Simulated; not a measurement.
# Mg2Se2, PBE: a self-consistent calculation at fixed positions

Program: an electronic-structure code (development build), plane waves with its own PAW datasets. The cell is a known structure type with other elements put in, then strained and with its atoms displaced. It was generated, and needn't be a real material.

## Input

Lengths are in Å, energies in eV and positions fractional. Keys for the starting density, mixing and convergence are left out.

```yaml
crystal:
  lattice:
    - [2.1466, 3.7829, 0.005047]
    - [-2.18447, 3.804764, -0.03204]
    - [0.060143, -0.025274, 7.096452]
  atoms:
    - { symbol: Mg, position: [0.314759, 0.356968, 0.014713] }
    - { symbol: Mg, position: [0.699012, 0.660117, 0.468587] }
    - { symbol: Se, position: [0.376678, 0.254961, 0.37636] }
    - { symbol: Se, position: [0.665297, 0.712546, 0.90049] }
kpoints:
  mp_grid: { grid: [5, 5, 3], shift: [0.0, 0.0, 0.0] }
magnetization:
  spin_polarized: false
scf:
  occupations: { method: fermi_dirac }
  lower_state_search: "off"
hamiltonian:
  pseudopotentials: { kind: paw }
  xc: pbe
basis:
  ecutwfc: 420
```

## Result

- Free energy: -14790.2130 eV per cell, -3697.5533 eV per atom (its zero depends on the PAW datasets)
- Energy extrapolated to zero smearing: -14790.2130 eV per cell
- Valence electrons: 52
- k-points at the start of the run: 38
- Spin: not polarised

Electrons near each atom are the smooth valence density's integral over a sphere (radii in Å: Mg 1.40, Se 1.40). The spheres may overlap, only waves up to 11 Å⁻¹ are summed, and the values aren't ionic charges.

| Atom | Electrons |
|---|---|
| Mg 1 | 8.93 |
| Mg 2 | 8.89 |
| Se 3 | 15.17 |
| Se 4 | 15.06 |

Long-wave Fourier components of the smooth valence density, as its integral over the cell times exp(-iG·r), in electrons:

| h k l | d, Å | Re | Im |
|---|---|---|---|
| 0 0 1 | 7.096 | 1.67 | -4.29 |
| 1 1 0 | 3.794 | -26.0 | 1.37 |
| 0 1 0 | 3.777 | -12.2 | 0.09 |
| 1 0 0 | 3.745 | -20.6 | 2.23 |
| 0 0 2 | 3.548 | 18.4 | 25.1 |
| 0 1 -1 | 3.360 | 11.5 | 5.94 |
| 1 1 -1 | 3.355 | -10.4 | -2.60 |
| 1 1 1 | 3.336 | 10.2 | 1.21 |
| 1 0 1 | 3.327 | -10.3 | 3.58 |
| 0 1 1 | 3.309 | -16.8 | 5.55 |
| 1 0 -1 | 3.297 | 11.3 | -2.70 |
| 0 1 -2 | 2.610 | -5.72 | 6.01 |
| 1 1 -2 | 2.600 | -11.7 | 13.4 |
| 1 0 2 | 2.590 | -10.9 | -9.65 |

This state isn't known to be the ground state.
